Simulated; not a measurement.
# Fe2C2O6, a composed functional: a self-consistent calculation at fixed positions

Program: an electronic-structure code (development build), plane waves with its own PAW datasets. The cell matches entry 1548824 of the Crystallography Open Database, at 0.970 times its volume per atom.

## Input

Lengths are in Å, energies in eV and positions fractional. Keys for the starting density, mixing and convergence are left out.

```yaml
crystal:
  lattice:
    - [2.32354906, 1.34150061, 5.09193847]
    - [-2.32354906, 1.34150061, 5.09193847]
    - [0.0, -2.68300121, 5.09193847]
  atoms:
    - { symbol: Fe, position: [0.0, 0.0, 0.0] }
    - { symbol: Fe, position: [0.5, 0.5, 0.5] }
    - { symbol: C, position: [0.25, 0.25, 0.25] }
    - { symbol: C, position: [0.75, 0.75, 0.75] }
    - { symbol: O, position: [0.5244, 0.9756, 0.25] }
    - { symbol: O, position: [0.25, 0.5244, 0.9756] }
    - { symbol: O, position: [0.9756, 0.25, 0.5244] }
    - { symbol: O, position: [0.4756, 0.0244, 0.75] }
    - { symbol: O, position: [0.75, 0.4756, 0.0244] }
    - { symbol: O, position: [0.0244, 0.75, 0.4756] }
kpoints:
  mp_grid: { grid: [5, 5, 5], shift: [0.5, 0.5, 0.5] }
magnetization:
  spin_polarized: false
scf:
  occupations: { method: fermi_dirac }
  lower_state_search: "off"
hamiltonian:
  pseudopotentials: { kind: paw }
  xc:
    exchange: { pbe: { weight: 1.0, kappa: 0.957, mu: 0.2604 } }
    correlation: pbe
basis:
  ecutwfc: 420
```

## Result

- Free energy: -12922.6872 eV per cell, -1292.2687 eV per atom (its zero depends on the PAW datasets)
- Energy extrapolated to zero smearing: -12922.6635 eV per cell
- Valence electrons: 76
- k-points at the start of the run: 19
- Spin: not polarised

Electrons near each atom are the smooth valence density's integral over a sphere (radii in Å: Fe 1.40, C 1.06, O 0.95). The spheres may overlap, only waves up to 11 Å⁻¹ are summed, and the values aren't ionic charges.

| Atom | Electrons |
|---|---|
| Fe 1 | 15.50 |
| Fe 2 | 15.50 |
| C 3 | 6.09 |
| C 4 | 6.09 |
| O 5 | 5.98 |
| O 6 | 5.98 |
| O 7 | 5.98 |
| O 8 | 5.98 |
| O 9 | 5.98 |
| O 10 | 5.98 |

Long-wave Fourier components of the smooth valence density, as its integral over the cell times exp(-iG·r), in electrons:

| h k l | d, Å | Re | Im |
|---|---|---|---|
| 1 1 0 | 3.561 | 13.2 | 0.00 |
| 0 1 1 | 3.561 | 13.2 | 0.00 |
| 1 0 1 | 3.561 | 13.2 | 0.00 |
| 1 2 1 | 2.770 | 31.2 | 0.00 |
| 1 1 2 | 2.770 | 31.2 | 0.00 |
| 2 1 1 | 2.770 | 31.2 | 0.00 |
| 2 2 2 | 2.546 | -6.34 | 0.00 |
| 1 -1 0 | 2.324 | 13.0 | 0.00 |
| 0 1 -1 | 2.324 | 13.0 | 0.00 |
| 1 0 -1 | 2.324 | 13.0 | 0.00 |
| 0 2 1 | 2.114 | 14.8 | 0.00 |
| 1 2 0 | 2.114 | -14.8 | 0.00 |
| 2 1 0 | 2.114 | 14.8 | 0.00 |
| 0 1 2 | 2.114 | -14.8 | 0.00 |

This state isn't known to be the ground state.
